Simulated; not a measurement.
# BaPd2As2O8, PBE: a self-consistent calculation at fixed positions

Program: an electronic-structure code (development build), plane waves with its own PAW datasets. The cell is a known structure type with other elements put in, at an estimated volume. It was generated, and needn't be a real material.

## Input

Lengths are in Å, energies in eV and positions fractional. Keys for the starting density, mixing and convergence are left out.

```yaml
crystal:
  lattice:
    - [5.013915, 0.0, 0.0]
    - [-2.506958, 4.342179, 0.0]
    - [0.0, -2.894783, 7.841145]
  atoms:
    - { symbol: Ba, position: [0.0, 0.0, 0.0] }
    - { symbol: Pd, position: [0.17014, 0.34028, 0.51042] }
    - { symbol: Pd, position: [0.82986, 0.65972, 0.48958] }
    - { symbol: As, position: [0.42524, 0.85058, 0.27582] }
    - { symbol: As, position: [0.57476, 0.14942, 0.72418] }
    - { symbol: O, position: [0.35475, 0.7096, 0.06435] }
    - { symbol: O, position: [0.64525, 0.2904, 0.93565] }
    - { symbol: O, position: [0.13106, 0.56702, 0.34428] }
    - { symbol: O, position: [0.77726, 0.90832, 0.34428] }
    - { symbol: O, position: [0.43596, 0.21322, 0.34428] }
    - { symbol: O, position: [0.86894, 0.43298, 0.65572] }
    - { symbol: O, position: [0.22274, 0.09168, 0.65572] }
    - { symbol: O, position: [0.56404, 0.78678, 0.65572] }
kpoints:
  mp_grid: { grid: [4, 5, 3], shift: [0.5, 0.5, 0.5] }
magnetization:
  spin_polarized: false
scf:
  occupations: { method: fermi_dirac, width: 0.0362 }
  lower_state_search: "off"
hamiltonian:
  pseudopotentials: { kind: paw }
  xc: pbe
basis:
  ecutwfc: 420
```

## Result

- Free energy: -34140.5137 eV per cell, -2626.1934 eV per atom (its zero depends on the PAW datasets)
- Energy extrapolated to zero smearing: -34140.5036 eV per cell
- Valence electrons: 124
- k-points at the start of the run: 30
- Spin: not polarised

Electrons near each atom are the smooth valence density's integral over a sphere (radii in Å: Ba 1.40, Pd 1.40, As 1.40, O 0.95). The spheres may overlap, only waves up to 11 Å⁻¹ are summed, and the values aren't ionic charges.

| Atom | Electrons |
|---|---|
| Ba 1 | 7.30 |
| Pd 2 | 17.61 |
| Pd 3 | 17.61 |
| As 4 | 16.82 |
| As 5 | 16.82 |
| O 6 | 5.77 |
| O 7 | 5.77 |
| O 8 | 5.80 |
| O 9 | 5.80 |
| O 10 | 5.80 |
| O 11 | 5.80 |
| O 12 | 5.80 |
| O 13 | 5.80 |

Long-wave Fourier components of the smooth valence density, as its integral over the cell times exp(-iG·r), in electrons:

| h k l | d, Å | Re | Im |
|---|---|---|---|
| 0 0 1 | 7.841 | -38.1 | 0.00 |
| 0 1 -1 | 4.270 | -8.92 | 0.00 |
| 1 -1 0 | 4.270 | -8.94 | 0.00 |
| 1 0 0 | 4.270 | -8.92 | 0.00 |
| 0 1 0 | 4.074 | 2.83 | 0.00 |
| 1 -1 1 | 4.074 | 2.81 | 0.00 |
| 1 0 -1 | 4.074 | 2.83 | 0.00 |
| 0 0 2 | 3.921 | 6.37 | 0.00 |
| 1 -1 -1 | 3.493 | -22.3 | 0.00 |
| 1 0 1 | 3.493 | -22.3 | 0.00 |
| 0 1 -2 | 3.493 | -22.3 | 0.00 |
| 0 1 1 | 3.191 | 32.8 | 0.00 |
| 1 -1 2 | 3.191 | 32.8 | 0.00 |
| 1 0 -2 | 3.191 | 32.8 | 0.00 |

This state isn't known to be the ground state.
